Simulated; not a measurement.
# Te6Pr2, PBE: a self-consistent calculation at fixed positions

Program: an electronic-structure code (development build), plane waves with its own PAW datasets. The cell is strained, with displaced atoms. It was generated, and needn't be a real material.

## Input

Lengths are in Å, energies in eV and positions fractional. Keys for the starting density, mixing and convergence are left out.

```yaml
crystal:
  lattice:
    - [4.393468, -0.001608, -0.006216]
    - [2.201513, -12.961502, -0.041257]
    - [0.006221, -0.012852, -4.361229]
  atoms:
    - { symbol: Te, position: [0.201266, 0.399766, 0.726482] }
    - { symbol: Te, position: [0.635482, 0.587945, 0.268436] }
    - { symbol: Te, position: [0.978634, 0.86135, 0.234366] }
    - { symbol: Te, position: [0.83685, 0.138582, 0.751151] }
    - { symbol: Pr, position: [0.092916, 0.66178, 0.758759] }
    - { symbol: Pr, position: [0.733968, 0.334737, 0.240904] }
    - { symbol: Te, position: [0.315143, 0.133696, 0.260702] }
    - { symbol: Te, position: [0.479494, 0.858667, 0.74656] }
kpoints:
  mp_grid: { grid: [4, 2, 4], shift: [0.0, 0.5, 0.0] }
magnetization:
  spin_polarized: true
scf:
  occupations: { method: fermi_dirac }
hamiltonian:
  pseudopotentials: { kind: paw }
  xc: pbe
basis:
  ecutwfc: 420
```

## Result

- Free energy: -55756.8389 eV per cell, -6969.6049 eV per atom (its zero depends on the PAW datasets)
- Energy extrapolated to zero smearing: -55756.6426 eV per cell
- Valence electrons: 122
- k-points at the start of the run: 16
- Spin: collinear
- Total spin moment of the cell: about -0.1 μB

Electrons near each atom are the smooth valence density's integral over a sphere (radii in Å: Te 1.40, Pr 1.40). The spheres may overlap, only waves up to 11 Å⁻¹ are summed, and the values aren't ionic charges. The spin moments are the program's own, from other spheres that don't overlap.

| Atom | Electrons | Spin moment, μB |
|---|---|---|
| Te 1 | 14.20 | -0.04 |
| Te 2 | 14.20 | 0.03 |
| Te 3 | 14.03 | 0.01 |
| Te 4 | 14.03 | -0.01 |
| Pr 5 | 10.38 | -2.09 |
| Pr 6 | 10.39 | 2.05 |
| Te 7 | 14.03 | -0.01 |
| Te 8 | 14.03 | 0.01 |

Long-wave Fourier components of the smooth valence density, as its integral over the cell times exp(-iG·r), in electrons:

| h k l | d, Å | Re | Im |
|---|---|---|---|
| 0 1 0 | 12.960 | 1.57 | -0.65 |
| 0 2 0 | 6.480 | -8.26 | 0.40 |
| 0 0 1 | 4.361 | -2.07 | 0.03 |
| 1 1 0 | 4.332 | 0.58 | -2.01 |
| 1 0 0 | 4.331 | 3.15 | 0.54 |
| 0 3 0 | 4.320 | -19.6 | -0.37 |
| 0 1 1 | 4.141 | 1.79 | 1.53 |
| 0 1 -1 | 4.126 | 2.65 | 1.46 |
| 1 2 0 | 3.917 | 2.01 | 0.73 |
| 1 -1 0 | 3.915 | 2.89 | 0.47 |
| 0 2 1 | 3.628 | -9.13 | -1.26 |
| 0 2 -1 | 3.608 | 6.12 | 3.36 |
| 1 3 0 | 3.353 | -13.7 | -8.55 |
| 1 -2 0 | 3.350 | -11.1 | -4.02 |

This state isn't known to be the ground state. An open f shell has many self-consistent states, and a run often ends in a higher one.
